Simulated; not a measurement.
# Si4Au6, revPBE with spin-orbit coupling: a self-consistent calculation at fixed positions

Program: an electronic-structure code (development build), plane waves with its own PAW datasets. The cell is a crystal's, with a point defect. It was generated, and needn't be a real material.

## Input

Lengths are in Å, energies in eV and positions fractional. Keys for the starting density, mixing and convergence are left out.

```yaml
crystal:
  lattice:
    - [-2.083617, 6.048654, 5.182487]
    - [4.07983, 0.001644, -0.038372]
    - [2.086905, 1.839281, -4.960533]
  atoms:
    - { symbol: Si, position: [0.177445, 0.344118, 0.43142] }
    - { symbol: Si, position: [0.698331, 0.364602, 0.920203] }
    - { symbol: Au, position: [0.296925, 0.559323, 0.111535] }
    - { symbol: Si, position: [0.787212, 0.694487, 0.549511] }
    - { symbol: Si, position: [0.032739, 0.982189, 0.066603] }
    - { symbol: Au, position: [0.509216, 0.012657, 0.497099] }
    - { symbol: Au, position: [0.333401, 0.187694, 0.88506] }
    - { symbol: Au, position: [0.872386, 0.338616, 0.343011] }
    - { symbol: Au, position: [0.105524, 0.76676, 0.620751] }
    - { symbol: Au, position: [0.6194, 0.748903, 0.114851] }
kpoints:
  mp_grid: { grid: [3, 5, 4], shift: [0.5, 0.5, 0.0] }
magnetization:
  noncollinear: true
  spin_orbit: true
scf:
  occupations: { method: methfessel_paxton, width: 0.2893 }
hamiltonian:
  pseudopotentials: { kind: paw_fr }
  xc: revpbe
basis:
  ecutwfc: 420
```

## Result

- Free energy: -81726.1997 eV per cell, -8172.6200 eV per atom (its zero depends on the PAW datasets)
- Energy extrapolated to zero smearing: -81726.2008 eV per cell
- Valence electrons: 130
- k-points at the start of the run: 31
- Spin: spinor wavefunctions, with every site's spin moment under 0.01 μB

Electrons near each atom are the smooth valence density's integral over a sphere (radii in Å: Si 1.40, Au 1.40). The spheres may overlap, only waves up to 11 Å⁻¹ are summed, and the values aren't ionic charges.

| Atom | Electrons |
|---|---|
| Si 1 | 4.46 |
| Si 2 | 3.84 |
| Au 3 | 18.55 |
| Si 4 | 3.91 |
| Si 5 | 3.02 |
| Au 6 | 17.75 |
| Au 7 | 18.38 |
| Au 8 | 18.42 |
| Au 9 | 18.39 |
| Au 10 | 18.32 |

Long-wave Fourier components of the smooth valence density, as its integral over the cell times exp(-iG·r), in electrons:

| h k l | d, Å | Re | Im |
|---|---|---|---|
| 1 0 0 | 7.470 | -13.8 | -14.4 |
| 1 0 -1 | 4.990 | -36.7 | -15.8 |
| 0 0 1 | 4.952 | -0.44 | -12.7 |
| 1 -1 -1 | 3.801 | 2.97 | 9.29 |
| 0 1 0 | 3.752 | -0.73 | 5.99 |
| 2 0 0 | 3.735 | -3.22 | 2.35 |
| 2 0 -1 | 3.643 | -33.8 | 3.85 |
| 1 0 1 | 3.598 | 2.47 | -7.59 |
| 0 1 1 | 3.561 | -13.2 | 18.1 |
| 1 -1 0 | 3.536 | -14.3 | 2.30 |
| 2 -1 -1 | 3.237 | -3.20 | 9.49 |
| 1 1 0 | 3.195 | -13.8 | 0.29 |
| 1 1 1 | 2.836 | -16.5 | -3.41 |
| 2 -1 0 | 2.832 | -16.6 | -15.0 |

This state isn't known to be the ground state.
